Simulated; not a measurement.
# Pt2Hg2As2S6, r2SCAN: a self-consistent calculation at fixed positions

Program: an electronic-structure code (development build), plane waves with its own PAW datasets. The cell is a known structure type with other elements put in, at an estimated volume. It was generated, and needn't be a real material.

## Input

Lengths are in Å, energies in eV and positions fractional. Keys for the starting density, mixing and convergence are left out.

```yaml
crystal:
  lattice:
    - [-7.644806, 0.0, 0.0]
    - [-1.396205, -5.578869, 2.972467]
    - [-1.396205, 5.578869, 2.972467]
  atoms:
    - { symbol: Pt, position: [0.75, 0.9779, 0.0221] }
    - { symbol: Pt, position: [0.25, 0.0221, 0.9779] }
    - { symbol: Hg, position: [0.2109, 0.7083, 0.3415] }
    - { symbol: Hg, position: [0.7109, 0.3415, 0.7083] }
    - { symbol: As, position: [0.7126, 0.6672, 0.3718] }
    - { symbol: As, position: [0.2126, 0.3718, 0.6672] }
    - { symbol: S, position: [0.5786, 0.4229, 0.4407] }
    - { symbol: S, position: [0.0786, 0.4407, 0.4229] }
    - { symbol: S, position: [0.0172, 0.1856, 0.7538] }
    - { symbol: S, position: [0.5172, 0.7538, 0.1856] }
    - { symbol: S, position: [0.5631, 0.0225, 0.7669] }
    - { symbol: S, position: [0.0631, 0.7669, 0.0225] }
kpoints:
  mp_grid: { grid: [3, 4, 4], shift: [0.5, 0.0, 0.0] }
magnetization:
  spin_polarized: false
scf:
  occupations: { method: gaussian, width: 0.0123 }
  lower_state_search: "off"
hamiltonian:
  pseudopotentials: { kind: paw }
  xc: r2scan
basis:
  ecutwfc: 500
```

## Result

- Free energy: -67892.2776 eV per cell, -5657.6898 eV per atom (its zero depends on the PAW datasets)
- Energy extrapolated to zero smearing: -67892.2775 eV per cell
- Valence electrons: 142
- k-points at the start of the run: 17
- Spin: not polarised

Electrons near each atom are the smooth valence density's integral over a sphere (radii in Å: Pt 1.40, Hg 1.40, As 1.40, S 1.32). The spheres may overlap, only waves up to 11 Å⁻¹ are summed, and the values aren't ionic charges.

| Atom | Electrons |
|---|---|
| Pt 1 | 16.80 |
| Pt 2 | 16.80 |
| Hg 3 | 18.65 |
| Hg 4 | 18.65 |
| As 5 | 14.24 |
| As 6 | 14.24 |
| S 7 | 5.41 |
| S 8 | 5.41 |
| S 9 | 5.36 |
| S 10 | 5.36 |
| S 11 | 5.42 |
| S 12 | 5.42 |

Long-wave Fourier components of the smooth valence density, as its integral over the cell times exp(-iG·r), in electrons:

| h k l | d, Å | Re | Im |
|---|---|---|---|
| 0 1 -1 | 5.579 | -0.19 | 0.00 |
| 0 0 1 | 5.247 | -0.15 | 4.44 |
| 0 1 0 | 5.247 | -0.15 | 4.44 |
| 1 0 1 | 5.231 | -5.17 | 1.66 |
| 1 1 0 | 5.231 | 5.17 | -1.66 |
| 1 1 -1 | 4.343 | -5.55 | 2.86 |
| 1 -1 1 | 4.343 | 5.55 | -2.86 |
| 1 0 -1 | 3.583 | 6.39 | 0.36 |
| 1 -1 0 | 3.583 | -6.39 | -0.36 |
| 2 0 1 | 3.568 | -1.12 | 11.1 |
| 2 1 0 | 3.568 | -1.12 | 11.1 |
| 2 0 0 | 3.460 | -53.9 | -33.9 |
| 0 1 -2 | 3.153 | 52.7 | 11.6 |
| 0 2 -1 | 3.153 | 52.7 | -11.6 |

This state isn't known to be the ground state.
